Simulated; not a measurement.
# Se2SbCu, a composed functional: a self-consistent calculation at fixed positions

Program: an electronic-structure code (development build), plane waves with its own PAW datasets. The cell is a known structure type with other elements put in, at an estimated volume. It was generated, and needn't be a real material.

## Input

Lengths are in Å, energies in eV and positions fractional. Keys for the starting density, mixing and convergence are left out.

```yaml
crystal:
  lattice:
    - [3.938049, 0.0, 0.0]
    - [0.0, 3.938049, 0.0]
    - [0.0, 0.0, 5.569248]
  atoms:
    - { symbol: Se, position: [0.0, 0.0, 0.0] }
    - { symbol: Se, position: [0.5, 0.5, 0.5] }
    - { symbol: Sb, position: [0.0, 0.0, 0.5] }
    - { symbol: Cu, position: [0.5, 0.5, 0.0] }
kpoints:
  mp_grid: { grid: [5, 5, 3], shift: [0.5, 0.5, 0.5] }
magnetization:
  spin_polarized: false
scf:
  occupations: { method: gaussian, width: 0.0516 }
  lower_state_search: "off"
hamiltonian:
  pseudopotentials: { kind: paw }
  xc: { exchange: { rpbe: 0.41, rpw86: 0.59 }, correlation: lyp }
basis:
  ecutwfc: 420
```

## Result

- Free energy: -24140.1328 eV per cell, -6035.0332 eV per atom (its zero depends on the PAW datasets)
- Energy extrapolated to zero smearing: -24140.1293 eV per cell
- Valence electrons: 66
- k-points at the start of the run: 12
- Spin: not polarised

Electrons near each atom are the smooth valence density's integral over a sphere (radii in Å: Se 1.40, Sb 1.40, Cu 1.40). The spheres may overlap, only waves up to 11 Å⁻¹ are summed, and the values aren't ionic charges.

| Atom | Electrons |
|---|---|
| Se 1 | 14.97 |
| Se 2 | 15.06 |
| Sb 3 | 13.00 |
| Cu 4 | 18.13 |

Long-wave Fourier components of the smooth valence density, as the integral over the cell of the density times exp(-iG·r), in electrons:

| h k l | d, Å | Re | Im |
|---|---|---|---|
| 0 0 1 | 5.569 | 5.07 | 0.00 |
| 0 1 0 | 3.938 | -5.43 | 0.00 |
| 1 0 0 | 3.938 | -5.43 | 0.00 |
| 0 1 1 | 3.215 | -1.56 | 0.00 |
| 0 1 -1 | 3.215 | -1.56 | 0.00 |
| 1 0 1 | 3.215 | -1.56 | 0.00 |
| 1 0 -1 | 3.215 | -1.56 | 0.00 |
| 0 0 2 | 2.785 | 43.1 | 0.00 |
| 1 1 0 | 2.785 | 43.2 | 0.00 |
| 1 -1 0 | 2.785 | 43.2 | 0.00 |
| 1 1 1 | 2.491 | 5.73 | 0.00 |
| 1 1 -1 | 2.491 | 5.73 | 0.00 |
| 1 -1 1 | 2.491 | 5.73 | 0.00 |
| 1 -1 -1 | 2.491 | 5.73 | 0.00 |

This state isn't known to be the ground state.
